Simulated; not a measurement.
# Cd4P6Cl2, a composed functional: a self-consistent calculation at fixed positions

Program: an electronic-structure code (development build), plane waves with its own PAW datasets. The cell is strained, with displaced atoms. It was generated, and needn't be a real material.

## Input

Lengths are in Å, energies in eV and positions fractional. Keys for the starting density, mixing and convergence are left out.

```yaml
crystal:
  lattice:
    - [4.074695, 4.581477, -0.005552]
    - [4.05772, -4.566419, 0.043148]
    - [1.409499, 0.042897, -7.526612]
  atoms:
    - { symbol: Cd, position: [0.147127, 0.839211, 0.014106] }
    - { symbol: Cd, position: [0.857055, 0.211153, 0.485939] }
    - { symbol: Cd, position: [0.645659, 0.37468, 0.897897] }
    - { symbol: Cd, position: [0.357354, 0.617144, 0.408433] }
    - { symbol: P, position: [0.172017, 0.103575, 0.694146] }
    - { symbol: P, position: [0.065628, 0.176883, 0.196518] }
    - { symbol: P, position: [0.018433, 0.464595, 0.950685] }
    - { symbol: P, position: [0.44659, 0.001215, 0.437515] }
    - { symbol: P, position: [0.40752, 0.303575, 0.210839] }
    - { symbol: P, position: [0.308719, 0.366727, 0.739492] }
    - { symbol: Cl, position: [0.60588, 0.884956, 0.998318] }
    - { symbol: Cl, position: [0.917102, 0.589283, 0.506242] }
kpoints:
  mp_grid: { grid: [3, 3, 3], shift: [0.0, 0.0, 0.5] }
magnetization:
  spin_polarized: false
scf:
  occupations: { method: fermi_dirac }
  lower_state_search: "off"
hamiltonian:
  pseudopotentials: { kind: paw }
  xc: { exchange: { rpbe: 0.63, rpw86: 0.37 }, correlation: vwn5 }
basis:
  ecutwfc: 420
```

## Result

- Free energy: -40211.0919 eV per cell, -3350.9243 eV per atom (its zero depends on the PAW datasets)
- Energy extrapolated to zero smearing: -40211.0861 eV per cell
- Valence electrons: 124
- k-points at the start of the run: 14
- Spin: not polarised

Electrons near each atom are the smooth valence density's integral over a sphere (radii in Å: Cd 1.40, P 1.39, Cl 1.28). The spheres may overlap, only waves up to 11 Å⁻¹ are summed, and the values aren't ionic charges.

| Atom | Electrons |
|---|---|
| Cd 1 | 18.72 |
| Cd 2 | 18.85 |
| Cd 3 | 18.84 |
| Cd 4 | 18.81 |
| P 5 | 5.03 |
| P 6 | 4.65 |
| P 7 | 4.55 |
| P 8 | 4.39 |
| P 9 | 4.64 |
| P 10 | 5.15 |
| Cl 11 | 6.22 |
| Cl 12 | 6.33 |

Long-wave Fourier components of the smooth valence density, as its integral over the cell times exp(-iG·r), in electrons:

| h k l | d, Å | Re | Im |
|---|---|---|---|
| 0 0 1 | 7.533 | 0.13 | -2.14 |
| 1 0 0 | 6.027 | 1.21 | -5.86 |
| 0 1 0 | 6.017 | -11.4 | -8.93 |
| 1 0 1 | 5.071 | -15.6 | -2.80 |
| 0 1 1 | 5.025 | 19.5 | 6.65 |
| 1 -1 0 | 4.574 | -17.5 | -1.69 |
| 0 1 -1 | 4.433 | -3.69 | 14.0 |
| 1 0 -1 | 4.410 | 9.58 | -3.17 |
| 1 1 0 | 4.000 | 43.6 | -6.24 |
| 1 -1 1 | 3.928 | 21.7 | -39.6 |
| 1 -1 -1 | 3.891 | -12.6 | -42.6 |
| 1 1 1 | 3.829 | 2.64 | 1.70 |
| 0 0 2 | 3.766 | 44.8 | 26.8 |
| 1 0 2 | 3.420 | 5.24 | -10.4 |

This state isn't known to be the ground state.
